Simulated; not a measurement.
# Ag2AsRbO4, PBE: a self-consistent calculation at fixed positions

Program: an electronic-structure code (development build), plane waves with its own PAW datasets. The cell is a known structure type with other elements put in, then strained and with its atoms displaced. It was generated, and needn't be a real material.

## Input

Lengths are in Å, energies in eV and positions fractional. Keys for the starting density, mixing and convergence are left out.

```yaml
crystal:
  lattice:
    - [-2.974132, 2.989226, 3.601669]
    - [2.965957, -2.965863, 3.575378]
    - [2.970145, 2.961876, -3.582193]
  atoms:
    - { symbol: Ag, position: [0.250846, 0.742236, 0.516352] }
    - { symbol: Ag, position: [0.772139, 0.244713, 0.515202] }
    - { symbol: As, position: [0.011383, 0.014922, 0.015381] }
    - { symbol: Rb, position: [0.504669, 0.492491, 0.00555] }
    - { symbol: O, position: [0.029559, 0.688115, 0.981156] }
    - { symbol: O, position: [0.309875, 0.300858, 0.335034] }
    - { symbol: O, position: [0.684295, 0.03238, 0.991098] }
    - { symbol: O, position: [0.975473, 0.983529, 0.679158] }
kpoints:
  mp_grid: { grid: [4, 4, 4], shift: [0.0, 0.0, 0.5] }
magnetization:
  spin_polarized: false
scf:
  occupations: { method: fermi_dirac }
  lower_state_search: "off"
hamiltonian:
  pseudopotentials: { kind: paw }
  xc: pbe
basis:
  ecutwfc: 420
```

## Result

- Free energy: -25571.9842 eV per cell, -3196.4980 eV per atom (its zero depends on the PAW datasets)
- Energy extrapolated to zero smearing: -25571.9830 eV per cell
- Valence electrons: 86
- k-points at the start of the run: 32
- Spin: not polarised

Electrons near each atom are the smooth valence density's integral over a sphere (radii in Å: Ag 1.40, As 1.40, Rb 1.40, O 0.95). The spheres may overlap, only waves up to 11 Å⁻¹ are summed, and the values aren't ionic charges.

| Atom | Electrons |
|---|---|
| Ag 1 | 17.90 |
| Ag 2 | 17.96 |
| As 3 | 16.45 |
| Rb 4 | 7.50 |
| O 5 | 5.68 |
| O 6 | 5.77 |
| O 7 | 5.66 |
| O 8 | 5.74 |

Long-wave Fourier components of the smooth valence density, as its integral over the cell times exp(-iG·r), in electrons:

| h k l | d, Å | Re | Im |
|---|---|---|---|
| 1 0 0 | 4.596 | 14.4 | -1.06 |
| 1 0 -1 | 4.579 | 10.6 | -0.68 |
| 0 1 0 | 4.569 | 12.4 | -2.06 |
| 0 1 -1 | 4.566 | 13.4 | -0.53 |
| 1 -1 0 | 4.205 | -8.15 | 3.08 |
| 0 0 1 | 4.200 | -7.32 | 2.83 |
| 1 1 -1 | 3.588 | -15.1 | -2.31 |
| 1 -1 1 | 2.975 | 29.1 | -6.76 |
| 1 -1 -1 | 2.968 | 29.9 | 0.78 |
| 2 0 -1 | 2.738 | 35.4 | -14.8 |
| 1 1 0 | 2.732 | 35.4 | 9.84 |
| 1 1 -2 | 2.724 | 36.2 | 16.8 |
| 0 2 -1 | 2.721 | 34.9 | -8.83 |
| 2 -1 0 | 2.501 | 0.31 | -8.55 |

This state isn't known to be the ground state.
